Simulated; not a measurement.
# Be8B2, HSE06: a self-consistent calculation at fixed positions

Program: an electronic-structure code (development build), plane waves with its own PAW datasets. The cell matches entry 1511458 of the Crystallography Open Database, at 0.981 times its volume per atom.

## Input

Lengths are in Å, energies in eV and positions fractional. Keys for the starting density, mixing and convergence are left out.

```yaml
crystal:
  lattice:
    - [3.347475, 0.0, 0.0]
    - [0.0, 3.347475, 0.0]
    - [0.0, 0.0, 7.004956]
  atoms:
    - { symbol: Be, position: [0.0, 0.0, 0.0] }
    - { symbol: Be, position: [0.5, 0.5, 0.0] }
    - { symbol: Be, position: [0.0, 0.5, 0.481] }
    - { symbol: Be, position: [0.5, 0.0, 0.519] }
    - { symbol: B, position: [0.0, 0.5, 0.169] }
    - { symbol: B, position: [0.5, 0.0, 0.831] }
    - { symbol: Be, position: [0.0, 0.0, 0.304] }
    - { symbol: Be, position: [0.5, 0.5, 0.304] }
    - { symbol: Be, position: [0.5, 0.5, 0.696] }
    - { symbol: Be, position: [0.0, 0.0, 0.696] }
kpoints:
  mp_grid: { grid: [3, 3, 2], shift: [0, 0, 0] }
magnetization:
  spin_polarized: false
scf:
  occupations: { method: fermi_dirac }
hamiltonian:
  pseudopotentials: { kind: paw }
  xc: hse06
basis:
  ecutwfc: 420
```

## Result

The hybrid ran on the mesh above. Its free energy and density were then corrected to a 5×5×3 mesh, by adding the change that a PBE run showed between the two meshes.

- Free energy: -1055.2201 eV per cell, -105.5220 eV per atom (its zero depends on the PAW datasets)
- Valence electrons: 22
- k-points at the start of the run: 6
- Spin: not polarised

Electrons near each atom are the smooth valence density's integral over a sphere (radii in Å: Be 1.31, B 1.15). The spheres may overlap, only waves up to 11 Å⁻¹ are summed, and the values aren't ionic charges.

| Atom | Electrons |
|---|---|
| Be 1 | 2.42 |
| Be 2 | 2.42 |
| Be 3 | 2.53 |
| Be 4 | 2.53 |
| B 5 | 3.19 |
| B 6 | 3.19 |
| Be 7 | 2.62 |
| Be 8 | 2.62 |
| Be 9 | 2.62 |
| Be 10 | 2.62 |

Long-wave Fourier components of the smooth valence density, as its integral over the cell times exp(-iG·r), in electrons:

| h k l | d, Å | Re | Im |
|---|---|---|---|
| 0 0 1 | 7.005 | 0.42 | 0.00 |
| 0 0 2 | 3.502 | -1.21 | 0.00 |
| 0 1 1 | 3.020 | 0.00 | 2.76 |
| 0 1 -1 | 3.020 | 0.00 | -2.76 |
| 1 0 1 | 3.020 | 0.00 | -2.76 |
| 1 0 -1 | 3.020 | 0.00 | 2.76 |
| 0 1 2 | 2.420 | 0.00 | 1.51 |
| 0 1 -2 | 2.420 | 0.00 | -1.51 |
| 1 0 2 | 2.420 | 0.00 | -1.51 |
| 1 0 -2 | 2.420 | 0.00 | 1.51 |
| 1 1 0 | 2.367 | -0.76 | 0.00 |
| 1 -1 0 | 2.367 | -0.76 | 0.00 |
| 0 0 3 | 2.335 | -1.03 | 0.00 |
| 1 1 1 | 2.243 | -0.24 | 0.00 |

This state isn't known to be the ground state.
